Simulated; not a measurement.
# Au4P6, r2SCAN: a self-consistent calculation at fixed positions

Program: an electronic-structure code (development build), plane waves with its own PAW datasets. The cell is disordered. It was generated, and needn't be a real material.

## Input

Lengths are in Å, energies in eV and positions fractional. Keys for the starting density, mixing and convergence are left out.

```yaml
crystal:
  lattice:
    - [6.924973, 0.902775, -0.436804]
    - [-0.416579, 5.367383, -0.321716]
    - [-0.653636, 0.215384, 5.578054]
  atoms:
    - { symbol: Au, position: [0.158722, 0.105561, 0.177126] }
    - { symbol: Au, position: [0.358212, 0.493066, 0.499451] }
    - { symbol: Au, position: [0.528289, 0.977939, 0.488846] }
    - { symbol: Au, position: [0.84732, 0.85286, 0.871054] }
    - { symbol: P, position: [0.562171, 0.162645, 0.036353] }
    - { symbol: P, position: [0.112017, 0.467665, 0.829341] }
    - { symbol: P, position: [0.863963, 0.213764, 0.446374] }
    - { symbol: P, position: [0.407154, 0.707649, 0.062047] }
    - { symbol: P, position: [0.171285, 0.932053, 0.649854] }
    - { symbol: P, position: [0.893065, 0.676052, 0.341652] }
kpoints:
  mp_grid: { grid: [3, 4, 3], shift: [0.5, 0.0, 0.0] }
magnetization:
  spin_polarized: false
scf:
  occupations: { method: fermi_dirac }
  lower_state_search: "off"
hamiltonian:
  pseudopotentials: { kind: paw }
  xc: r2scan
basis:
  ecutwfc: 500
```

## Result

- Free energy: -57201.2297 eV per cell, -5720.1230 eV per atom (its zero depends on the PAW datasets)
- Energy extrapolated to zero smearing: -57201.1428 eV per cell
- Valence electrons: 106
- k-points at the start of the run: 19
- Spin: not polarised

Electrons near each atom are the smooth valence density's integral over a sphere (radii in Å: Au 1.40, P 1.39). The spheres may overlap, only waves up to 11 Å⁻¹ are summed, and the values aren't ionic charges.

| Atom | Electrons |
|---|---|
| Au 1 | 17.74 |
| Au 2 | 17.70 |
| Au 3 | 17.74 |
| Au 4 | 17.71 |
| P 5 | 3.96 |
| P 6 | 4.12 |
| P 7 | 4.10 |
| P 8 | 4.06 |
| P 9 | 4.12 |
| P 10 | 4.00 |

Long-wave Fourier components of the smooth valence density, as the integral over the cell of the density times exp(-iG·r), in electrons:

| h k l | d, Å | Re | Im |
|---|---|---|---|
| 1 0 0 | 6.883 | -4.82 | -12.0 |
| 0 0 1 | 5.537 | -13.0 | -4.34 |
| 0 1 0 | 5.385 | 22.1 | 5.33 |
| 1 0 -1 | 4.729 | 40.6 | 6.87 |
| 1 1 0 | 4.358 | -10.5 | 12.4 |
| 1 -1 0 | 4.133 | 18.3 | 11.1 |
| 1 0 1 | 3.992 | 11.1 | 10.6 |
| 0 1 -1 | 3.865 | 23.6 | 7.31 |
| 0 1 1 | 3.855 | -5.48 | -1.33 |
| 1 1 -1 | 3.625 | 21.1 | -4.95 |
| 1 -1 -1 | 3.485 | 20.5 | -12.1 |
| 2 0 0 | 3.441 | 1.44 | 9.35 |
| 1 1 1 | 3.253 | -18.7 | -6.38 |
| 2 0 -1 | 3.178 | 2.01 | -6.46 |

This state isn't known to be the ground state.
